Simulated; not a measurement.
# I16Hg3, PBE: a self-consistent calculation at fixed positions

Program: an electronic-structure code (development build), plane waves with its own PAW datasets. The cell is a crystal's, with a point defect. It was generated, and needn't be a real material.

## Input

Lengths are in Å, energies in eV and positions fractional. Keys for the starting density, mixing and convergence are left out.

```yaml
crystal:
  lattice:
    - [9.483015, -0.047971, 0.144063]
    - [2.409351, -7.663005, 0.012408]
    - [-0.184666, -0.03761, -12.155635]
  atoms:
    - { symbol: I, position: [0.438314, 0.184477, 0.760655] }
    - { symbol: I, position: [0.989855, 0.146892, 0.741592] }
    - { symbol: I, position: [0.032656, 0.862373, 0.244376] }
    - { symbol: I, position: [0.534947, 0.866006, 0.224879] }
    - { symbol: I, position: [0.139193, 0.503014, 0.764779] }
    - { symbol: I, position: [0.645901, 0.471765, 0.749878] }
    - { symbol: I, position: [0.410281, 0.497269, 0.245777] }
    - { symbol: I, position: [0.872289, 0.50953, 0.254945] }
    - { symbol: I, position: [0.333721, 0.725455, 0.940922] }
    - { symbol: I, position: [0.844243, 0.725476, 0.93726] }
    - { symbol: I, position: [0.171398, 0.267493, 0.451216] }
    - { symbol: I, position: [0.655231, 0.29256, 0.436789] }
    - { symbol: I, position: [0.180884, 0.288767, 0.061596] }
    - { symbol: I, position: [0.676138, 0.301236, 0.062122] }
    - { symbol: I, position: [0.326502, 0.712372, 0.563659] }
    - { symbol: I, position: [0.812326, 0.725374, 0.562288] }
    - { symbol: Hg, position: [0.983553, 0.984314, 0.010096] }
    - { symbol: Hg, position: [0.9791, 0.980982, 0.519035] }
    - { symbol: Hg, position: [0.540715, 0.992054, 0.483633] }
kpoints:
  mp_grid: { grid: [2, 3, 2], shift: [0.0, 0.0, 0.5] }
magnetization:
  spin_polarized: false
scf:
  occupations: { method: fermi_dirac }
  lower_state_search: "off"
hamiltonian:
  pseudopotentials: { kind: paw }
  xc: pbe
basis:
  ecutwfc: 420
```

## Result

- Free energy: -161642.4583 eV per cell, -8507.4978 eV per atom (its zero depends on the PAW datasets)
- Energy extrapolated to zero smearing: -161641.9248 eV per cell
- Valence electrons: 332
- k-points at the start of the run: 6
- Spin: not polarised

Electrons near each atom are the smooth valence density's integral over a sphere (radii in Å: I 1.40, Hg 1.40). The spheres may overlap, only waves up to 11 Å⁻¹ are summed, and the values aren't ionic charges.

| Atom | Electrons |
|---|---|
| I 1 | 14.90 |
| I 2 | 14.95 |
| I 3 | 14.95 |
| I 4 | 14.91 |
| I 5 | 14.84 |
| I 6 | 14.87 |
| I 7 | 14.86 |
| I 8 | 14.85 |
| I 9 | 14.92 |
| I 10 | 14.95 |
| I 11 | 14.93 |
| I 12 | 14.94 |
| I 13 | 14.91 |
| I 14 | 14.91 |
| I 15 | 14.94 |
| I 16 | 14.97 |
| Hg 17 | 18.35 |
| Hg 18 | 18.34 |
| Hg 19 | 18.34 |

Long-wave Fourier components of the smooth valence density, as its integral over the cell times exp(-iG·r), in electrons:

| h k l | d, Å | Re | Im |
|---|---|---|---|
| 0 0 1 | 12.151 | -14.5 | 0.31 |
| 1 0 0 | 9.029 | 16.3 | 6.60 |
| 0 1 0 | 7.651 | 4.04 | 0.86 |
| 1 0 -1 | 7.357 | 8.53 | -14.6 |
| 1 0 1 | 7.142 | 24.9 | 0.74 |
| 1 1 0 | 6.980 | 20.2 | 10.2 |
| 0 1 1 | 6.493 | -10.9 | -2.01 |
| 0 1 -1 | 6.456 | -25.9 | 5.82 |
| 1 1 -1 | 6.100 | 17.5 | -2.34 |
| 0 0 2 | 6.076 | 20.7 | -7.40 |
| 1 1 1 | 6.006 | 12.9 | -0.49 |
| 1 -1 0 | 5.118 | 28.9 | -4.71 |
| 1 0 -2 | 5.114 | 14.7 | 12.8 |
| 1 0 2 | 4.970 | 17.1 | 0.39 |

This state isn't known to be the ground state.
